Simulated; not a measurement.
# Ni2Y2In4, r2SCANh: a self-consistent calculation at fixed positions

Program: an electronic-structure code (development build), plane waves with its own PAW datasets. The cell is strained, with displaced atoms. It was generated, and needn't be a real material.

## Input

Lengths are in Å, energies in eV and positions fractional. Keys for the starting density, mixing and convergence are left out.

```yaml
crystal:
  lattice:
    - [4.322952, -0.065576, 0.045344]
    - [2.240649, -5.231771, 0.135707]
    - [-0.076708, 0.158379, -7.309994]
  atoms:
    - { symbol: Ni, position: [0.788419, 0.42054, 0.722451] }
    - { symbol: Ni, position: [0.224425, 0.561624, 0.223011] }
    - { symbol: "Y", position: [0.055445, 0.86243, 0.723014] }
    - { symbol: "Y", position: [0.960761, 0.107727, 0.260633] }
    - { symbol: In, position: [0.394317, 0.317224, 0.978777] }
    - { symbol: In, position: [0.701841, 0.708242, 0.472707] }
    - { symbol: In, position: [0.636521, 0.713198, 0.052883] }
    - { symbol: In, position: [0.382412, 0.28965, 0.51502] }
kpoints:
  mp_grid: { grid: [3, 2, 2], shift: [0, 0, 0] }
magnetization:
  spin_polarized: false
scf:
  occupations: { method: fermi_dirac }
hamiltonian:
  pseudopotentials: { kind: paw }
  xc: r2scanh
basis:
  ecutwfc: 500
```

## Result

The hybrid ran on the mesh above. Its free energy and density were then corrected to a 5×4×3 mesh, by adding the change that an r2SCAN run showed between the two meshes.

- Free energy: -41856.4703 eV per cell, -5232.0588 eV per atom (its zero depends on the PAW datasets)
- Valence electrons: 110
- k-points at the start of the run: 8
- Spin: not polarised

Electrons near each atom are the smooth valence density's integral over a sphere (radii in Å: Ni 1.38, Y 1.40, In 1.40). The spheres may overlap, only waves up to 11 Å⁻¹ are summed, and the values aren't ionic charges.

| Atom | Electrons |
|---|---|
| Ni 1 | 17.70 |
| Ni 2 | 18.03 |
| Y 3 | 8.84 |
| Y 4 | 8.86 |
| In 5 | 11.76 |
| In 6 | 11.75 |
| In 7 | 11.60 |
| In 8 | 11.69 |

Long-wave Fourier components of the smooth valence density, as its integral over the cell times exp(-iG·r), in electrons:

| h k l | d, Å | Re | Im |
|---|---|---|---|
| 0 0 1 | 7.304 | -2.82 | -3.28 |
| 0 1 0 | 5.194 | -29.9 | 0.06 |
| 0 1 -1 | 4.321 | -12.4 | 1.83 |
| 0 1 1 | 4.149 | 7.56 | 2.09 |
| 1 1 0 | 4.032 | -0.45 | 5.46 |
| 1 0 0 | 3.948 | -3.95 | 3.03 |
| 0 0 2 | 3.652 | -7.91 | -13.2 |
| 1 1 -1 | 3.584 | -14.7 | 0.82 |
| 1 1 1 | 3.478 | 20.7 | 5.51 |
| 1 0 -1 | 3.476 | 15.3 | -7.73 |
| 1 0 1 | 3.470 | -24.8 | -4.43 |
| 0 1 -2 | 3.050 | 4.17 | -8.16 |
| 0 1 2 | 2.929 | 12.0 | 7.30 |
| 1 1 -2 | 2.756 | -25.8 | 6.43 |

This state isn't known to be the ground state.
